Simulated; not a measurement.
# PdOs, LDA with spin-orbit coupling: a self-consistent calculation at fixed positions

Program: an electronic-structure code (development build), plane waves with its own PAW datasets. The cell is a known structure type with other elements put in, at an estimated volume. It was generated, and needn't be a real material.

## Input

Lengths are in Å, energies in eV and positions fractional. Keys for the starting density, mixing and convergence are left out.

```yaml
crystal:
  lattice:
    - [3.202825, 0.0, 0.0]
    - [0.0, 3.202825, 0.0]
    - [0.0, 0.0, 3.202825]
  atoms:
    - { symbol: Pd, position: [0.5, 0.5, 0.5] }
    - { symbol: Os, position: [0.0, 0.0, 0.0] }
kpoints:
  mp_grid: { grid: [6, 6, 6], shift: [0.0, 0.0, 0.0] }
magnetization:
  noncollinear: true
  spin_orbit: true
scf:
  occupations: { method: fermi_dirac, width: 0.0475 }
hamiltonian:
  pseudopotentials: { kind: paw_fr }
  xc: lda
basis:
  ecutwfc: 420
```

## Result

- Free energy: -17991.3124 eV per cell, -8995.6562 eV per atom (its zero depends on the PAW datasets)
- Energy extrapolated to zero smearing: -17991.3054 eV per cell
- Valence electrons: 34
- k-points at the start of the run: 20
- Spin: spinor wavefunctions, with every site's spin moment under 0.01 μB

Electrons near each atom are the smooth valence density's integral over a sphere (radii in Å: Pd 1.40, Os 1.40). The spheres may overlap, only waves up to 11 Å⁻¹ are summed, and the values aren't ionic charges.

| Atom | Electrons |
|---|---|
| Pd 1 | 17.38 |
| Os 2 | 14.50 |

Long-wave Fourier components of the smooth valence density, as its integral over the cell times exp(-iG·r), in electrons:

| h k l | d, Å | Re | Im |
|---|---|---|---|
| 0 0 1 | 3.203 | -2.60 | 0.00 |
| 0 1 0 | 3.203 | -2.60 | 0.00 |
| 1 0 0 | 3.203 | -2.60 | 0.00 |
| 0 1 1 | 2.265 | 15.0 | 0.00 |
| 0 1 -1 | 2.265 | 15.0 | 0.00 |
| 1 0 1 | 2.265 | 15.0 | 0.00 |
| 1 0 -1 | 2.265 | 15.0 | 0.00 |
| 1 1 0 | 2.265 | 15.0 | 0.00 |
| 1 -1 0 | 2.265 | 15.0 | 0.00 |
| 1 1 1 | 1.849 | -2.11 | 0.00 |
| 1 1 -1 | 1.849 | -2.11 | 0.00 |
| 1 -1 1 | 1.849 | -2.11 | 0.00 |
| 1 -1 -1 | 1.849 | -2.11 | 0.00 |
| 0 0 2 | 1.601 | 8.07 | 0.00 |

This state isn't known to be the ground state.
